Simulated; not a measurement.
# RbBr7W2, a composed functional: a self-consistent calculation at fixed positions

Program: an electronic-structure code (development build), plane waves with its own PAW datasets. The system is an isolated atom, molecule or cluster in a periodic box.

## Input

Lengths are in Å, energies in eV and positions fractional. Keys for the starting density, mixing and convergence are left out.

```yaml
crystal:
  lattice:
    - [11.59346, 0.0, 0.0]
    - [0.0, 14.441908, 0.0]
    - [0.0, 0.0, 15.551558]
  atoms:
    - { symbol: Rb, position: [0.556808992, 0.313798076, 0.494734539] }
    - { symbol: Br, position: [0.346113713, 0.481282946, 0.421153554] }
    - { symbol: W, position: [0.499687803, 0.597765582, 0.396559622], spin: 1 }
    - { symbol: Br, position: [0.586893053, 0.564635486, 0.539476298] }
    - { symbol: Br, position: [0.624165488, 0.480615764, 0.327650124] }
    - { symbol: Br, position: [0.417403935, 0.643034594, 0.258022724] }
    - { symbol: Br, position: [0.392314732, 0.722151984, 0.472058076] }
    - { symbol: Br, position: [0.653886287, 0.718092088, 0.367865315] }
    - { symbol: Br, position: [0.531049755, 0.388335432, 0.713159938] }
    - { symbol: W, position: [0.369949061, 0.277848016, 0.741977276], spin: 1 }
kpoints:
  mp_grid: { grid: [1, 1, 1], shift: [0.0, 0.0, 0.0] }
magnetization:
  spin_polarized: true
scf:
  occupations: { method: fermi_dirac, width: 0.0107 }
hamiltonian:
  pseudopotentials: { kind: paw }
  xc:
    exchange: { pbe: { weight: 1.0, kappa: 0.695, mu: 0.2154 } }
    correlation: lyp
basis:
  ecutwfc: 420
```

## Result

- Free energy: -43440.4890 eV per cell, -4344.0489 eV per atom (its zero depends on the PAW datasets)
- Energy extrapolated to zero smearing: -43440.4837 eV per cell
- Valence electrons: 86
- k-points at the start of the run: 1
- Spin: collinear
- Total spin moment of the cell: about 5.6 μB

Electrons near each atom are the smooth valence density's integral over a sphere (radii in Å: Rb 1.40, Br 1.40, W 1.40). The spheres may overlap, only waves up to 11 Å⁻¹ are summed, and the values aren't ionic charges. The spin moments are the program's own, from other spheres that don't overlap.

| Atom | Electrons | Spin moment, μB |
|---|---|---|
| Rb 1 | 7.40 | 0.01 |
| Br 2 | 6.10 | 0.01 |
| W 3 | 12.30 | 0.48 |
| Br 4 | 6.09 | 0.00 |
| Br 5 | 6.11 | 0.01 |
| Br 6 | 6.08 | 0.00 |
| Br 7 | 6.07 | 0.02 |
| Br 8 | 6.06 | 0.02 |
| Br 9 | 6.05 | 0.05 |
| W 10 | 12.02 | 2.61 |

Long-wave Fourier components of the smooth valence density, as its integral over the cell times exp(-iG·r), in electrons:

| h k l | d, Å | Re | Im |
|---|---|---|---|
| 0 0 1 | 15.552 | -48.8 | -8.98 |
| 0 1 0 | 14.442 | -48.4 | 2.39 |
| 1 0 0 | 11.594 | -65.3 | -4.83 |
| 0 1 1 | 10.582 | 60.4 | 2.44 |
| 0 1 -1 | 10.582 | -0.80 | -21.5 |
| 1 0 1 | 9.295 | 46.6 | 3.92 |
| 1 0 -1 | 9.295 | 28.9 | -9.11 |
| 1 1 0 | 9.041 | 31.8 | -2.91 |
| 1 -1 0 | 9.041 | 43.8 | 0.87 |
| 1 1 1 | 7.816 | -47.2 | -8.53 |
| 1 1 -1 | 7.816 | -1.45 | 24.5 |
| 1 -1 1 | 7.816 | 0.35 | -5.44 |
| 1 -1 -1 | 7.816 | -44.7 | -4.48 |
| 0 0 2 | 7.776 | -2.64 | 24.5 |

A later search on this cell and these settings reached a state 1.6 meV per atom lower, so the state above isn't the ground state.
